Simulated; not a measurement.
# BaYb2NiO5, PBE: a self-consistent calculation at fixed positions

Program: an electronic-structure code (development build), plane waves with its own PAW datasets. The cell matches entry 1006060 of the Crystallography Open Database, at 0.998 times its volume per atom.

## Input

Lengths are in Å, energies in eV and positions fractional. Keys for the starting density, mixing and convergence are left out.

```yaml
crystal:
  lattice:
    - [0.0, 5.703537, 0.0]
    - [3.742758, 0.0, 0.0]
    - [1.871379, 2.851769, -5.51696]
  atoms:
    - { symbol: Ba, position: [0.5, 0.5, 0.0] }
    - { symbol: Yb, position: [0.20323, 0.70323, 0.59354] }
    - { symbol: Yb, position: [0.79677, 0.29677, 0.40646] }
    - { symbol: Ni, position: [0.0, 0.0, 0.0] }
    - { symbol: O, position: [0.3897, 0.1504, 0.6992] }
    - { symbol: O, position: [0.9111, 0.1504, 0.6992] }
    - { symbol: O, position: [0.6103, 0.8496, 0.3008] }
    - { symbol: O, position: [0.0889, 0.8496, 0.3008] }
    - { symbol: O, position: [0.0, 0.5, 0.0] }
kpoints:
  mp_grid: { grid: [4, 5, 3], shift: [0.5, 0.5, 0.0] }
magnetization:
  spin_polarized: false
scf:
  occupations: { method: fermi_dirac }
  lower_state_search: "off"
hamiltonian:
  pseudopotentials: { kind: paw }
  xc: pbe
basis:
  ecutwfc: 420
```

## Result

- Free energy: -42225.3866 eV per cell, -4691.7096 eV per atom (its zero depends on the PAW datasets)
- Energy extrapolated to zero smearing: -42225.1335 eV per cell
- Valence electrons: 106
- k-points at the start of the run: 30
- Spin: not polarised

Electrons near each atom are the smooth valence density's integral over a sphere (radii in Å: Ba 1.40, Yb 1.40, Ni 1.38, O 0.95). The spheres may overlap, only waves up to 11 Å⁻¹ are summed, and the values aren't ionic charges.

| Atom | Electrons |
|---|---|
| Ba 1 | 7.37 |
| Yb 2 | 22.27 |
| Yb 3 | 22.27 |
| Ni 4 | 18.15 |
| O 5 | 5.66 |
| O 6 | 5.66 |
| O 7 | 5.66 |
| O 8 | 5.66 |
| O 9 | 5.79 |

Long-wave Fourier components of the smooth valence density, as its integral over the cell times exp(-iG·r), in electrons:

| h k l | d, Å | Re | Im |
|---|---|---|---|
| 0 0 1 | 5.517 | -13.0 | 0.00 |
| 1 0 1 | 5.067 | 27.7 | 0.00 |
| 1 0 0 | 5.067 | 27.7 | 0.00 |
| 0 1 0 | 3.544 | 6.30 | 0.00 |
| 0 1 1 | 3.544 | 6.30 | 0.00 |
| 1 1 1 | 3.129 | -19.7 | 0.00 |
| 1 -1 0 | 3.129 | -19.7 | 0.00 |
| 1 0 2 | 3.091 | -12.4 | 0.00 |
| 1 0 -1 | 3.091 | -12.4 | 0.00 |
| 2 0 1 | 2.852 | 35.0 | 0.00 |
| 0 0 2 | 2.759 | 18.4 | 0.00 |
| 1 1 2 | 2.722 | 36.8 | 0.00 |
| 1 -1 1 | 2.722 | 36.8 | 0.00 |
| 1 1 0 | 2.722 | 36.8 | 0.00 |

This state isn't known to be the ground state.
